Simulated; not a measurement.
# C4Mo8, a composed functional: a self-consistent calculation at fixed positions

Program: an electronic-structure code (development build), plane waves with its own PAW datasets. The cell is strained, with displaced atoms. It was generated, and needn't be a real material.

## Input

Lengths are in Å, energies in eV and positions fractional. Keys for the starting density, mixing and convergence are left out.

```yaml
crystal:
  lattice:
    - [4.852848, -0.010276, -0.004229]
    - [-0.013075, 6.213982, -0.008944]
    - [-0.004654, -0.007734, 5.355287]
  atoms:
    - { symbol: C, position: [0.015728, 0.363991, 0.259225] }
    - { symbol: C, position: [0.498066, 0.097725, 0.734883] }
    - { symbol: C, position: [0.981965, 0.642855, 0.738126] }
    - { symbol: C, position: [0.459723, 0.885637, 0.215973] }
    - { symbol: Mo, position: [0.213602, 0.131268, 0.099918] }
    - { symbol: Mo, position: [0.235297, 0.384264, 0.571552] }
    - { symbol: Mo, position: [0.745101, 0.374824, 0.933417] }
    - { symbol: Mo, position: [0.754691, 0.107454, 0.440622] }
    - { symbol: Mo, position: [0.769288, 0.882482, 0.895137] }
    - { symbol: Mo, position: [0.761817, 0.638158, 0.397449] }
    - { symbol: Mo, position: [0.25028, 0.608113, 0.073219] }
    - { symbol: Mo, position: [0.239062, 0.871256, 0.583524] }
kpoints:
  mp_grid: { grid: [4, 3, 4], shift: [0.5, 0.5, 0.0] }
magnetization:
  spin_polarized: false
scf:
  occupations: { method: fermi_dirac }
  lower_state_search: "off"
hamiltonian:
  pseudopotentials: { kind: paw }
  xc: { exchange: slater, correlation: vwn5 }
basis:
  ecutwfc: 420
```

## Result

- Free energy: -39717.5533 eV per cell, -3309.7961 eV per atom (its zero depends on the PAW datasets)
- Energy extrapolated to zero smearing: -39717.4240 eV per cell
- Valence electrons: 128
- k-points at the start of the run: 24
- Spin: not polarised

Electrons near each atom are the smooth valence density's integral over a sphere (radii in Å: C 1.06, Mo 1.40). The spheres may overlap, only waves up to 11 Å⁻¹ are summed, and the values aren't ionic charges.

| Atom | Electrons |
|---|---|
| C 1 | 4.26 |
| C 2 | 4.04 |
| C 3 | 4.13 |
| C 4 | 3.92 |
| Mo 5 | 12.99 |
| Mo 6 | 12.79 |
| Mo 7 | 12.63 |
| Mo 8 | 12.83 |
| Mo 9 | 12.96 |
| Mo 10 | 12.71 |
| Mo 11 | 12.80 |
| Mo 12 | 12.94 |

Long-wave Fourier components of the smooth valence density, as its integral over the cell times exp(-iG·r), in electrons:

| h k l | d, Å | Re | Im |
|---|---|---|---|
| 0 1 0 | 6.214 | 1.17 | 1.07 |
| 0 0 1 | 5.355 | -1.06 | -0.43 |
| 1 0 0 | 4.853 | 6.45 | -0.58 |
| 0 1 -1 | 4.062 | -0.78 | -4.20 |
| 0 1 1 | 4.051 | -5.08 | 1.25 |
| 1 -1 0 | 3.833 | -4.63 | 3.11 |
| 1 1 0 | 3.817 | -7.05 | 2.16 |
| 1 0 -1 | 3.599 | 2.01 | 0.86 |
| 1 0 1 | 3.593 | -2.98 | -0.34 |
| 1 -1 1 | 3.117 | 6.28 | -2.97 |
| 1 -1 -1 | 3.116 | -3.95 | 1.88 |
| 1 1 -1 | 3.113 | 12.9 | -4.53 |
| 0 2 0 | 3.107 | 3.10 | 0.59 |
| 1 1 1 | 3.104 | -6.94 | -0.79 |

This state isn't known to be the ground state.
